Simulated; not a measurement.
# Bi2SrIO4, PBE: a self-consistent calculation at fixed positions

Program: an electronic-structure code (development build), plane waves with its own PAW datasets. The cell is a known structure type with other elements put in, then strained and with its atoms displaced. It was generated, and needn't be a real material.

## Input

Lengths are in Å, energies in eV and positions fractional. Keys for the starting density, mixing and convergence are left out.

```yaml
crystal:
  lattice:
    - [3.939634, 0.002905, 0.002331]
    - [0.002905, 3.940963, -0.003035]
    - [0.005657, -0.007366, 9.561834]
  atoms:
    - { symbol: Bi, position: [0.522362, 0.421381, 0.743303] }
    - { symbol: Bi, position: [0.454879, 0.486268, 0.264619] }
    - { symbol: Sr, position: [0.999621, 0.995564, 0.023563] }
    - { symbol: I, position: [0.054368, 0.993583, 0.509445] }
    - { symbol: O, position: [0.445483, 0.018181, 0.854792] }
    - { symbol: O, position: [0.000953, 0.407795, 0.865356] }
    - { symbol: O, position: [0.486284, 0.021908, 0.135636] }
    - { symbol: O, position: [0.996468, 0.461424, 0.142138] }
kpoints:
  mp_grid: { grid: [5, 5, 2], shift: [0.0, 0.0, 0.5] }
magnetization:
  spin_polarized: false
scf:
  occupations: { method: fermi_dirac }
  lower_state_search: "off"
hamiltonian:
  pseudopotentials: { kind: paw }
  xc: pbe
basis:
  ecutwfc: 420
```

## Result

- Free energy: -38118.8064 eV per cell, -4764.8508 eV per atom (its zero depends on the PAW datasets)
- Energy extrapolated to zero smearing: -38118.7193 eV per cell
- Valence electrons: 81
- k-points at the start of the run: 25
- Spin: not polarised

Electrons near each atom are the smooth valence density's integral over a sphere (radii in Å: Bi 1.40, Sr 1.40, I 1.40, O 0.95). The spheres may overlap, only waves up to 11 Å⁻¹ are summed, and the values aren't ionic charges.

| Atom | Electrons |
|---|---|
| Bi 1 | 12.90 |
| Bi 2 | 12.70 |
| Sr 3 | 8.55 |
| I 4 | 15.11 |
| O 5 | 5.67 |
| O 6 | 5.59 |
| O 7 | 5.66 |
| O 8 | 5.68 |

Long-wave Fourier components of the smooth valence density, as its integral over the cell times exp(-iG·r), in electrons:

| h k l | d, Å | Re | Im |
|---|---|---|---|
| 0 0 1 | 9.562 | 6.25 | -0.31 |
| 0 0 2 | 4.781 | -5.63 | -2.70 |
| 0 1 0 | 3.941 | 0.97 | -10.1 |
| 1 0 0 | 3.940 | -1.05 | -7.57 |
| 0 1 -1 | 3.646 | -8.73 | -5.10 |
| 1 0 1 | 3.644 | -6.16 | 2.24 |
| 0 1 1 | 3.642 | 0.49 | -1.68 |
| 1 0 -1 | 3.641 | -1.12 | 3.53 |
| 0 0 3 | 3.187 | -18.7 | -0.77 |
| 0 1 -2 | 3.043 | 28.1 | 8.68 |
| 1 0 2 | 3.042 | 31.0 | -4.77 |
| 0 1 2 | 3.039 | 30.4 | 2.64 |
| 1 0 -2 | 3.039 | 28.4 | 0.95 |
| 1 1 0 | 2.788 | 10.7 | -1.79 |

This state isn't known to be the ground state.
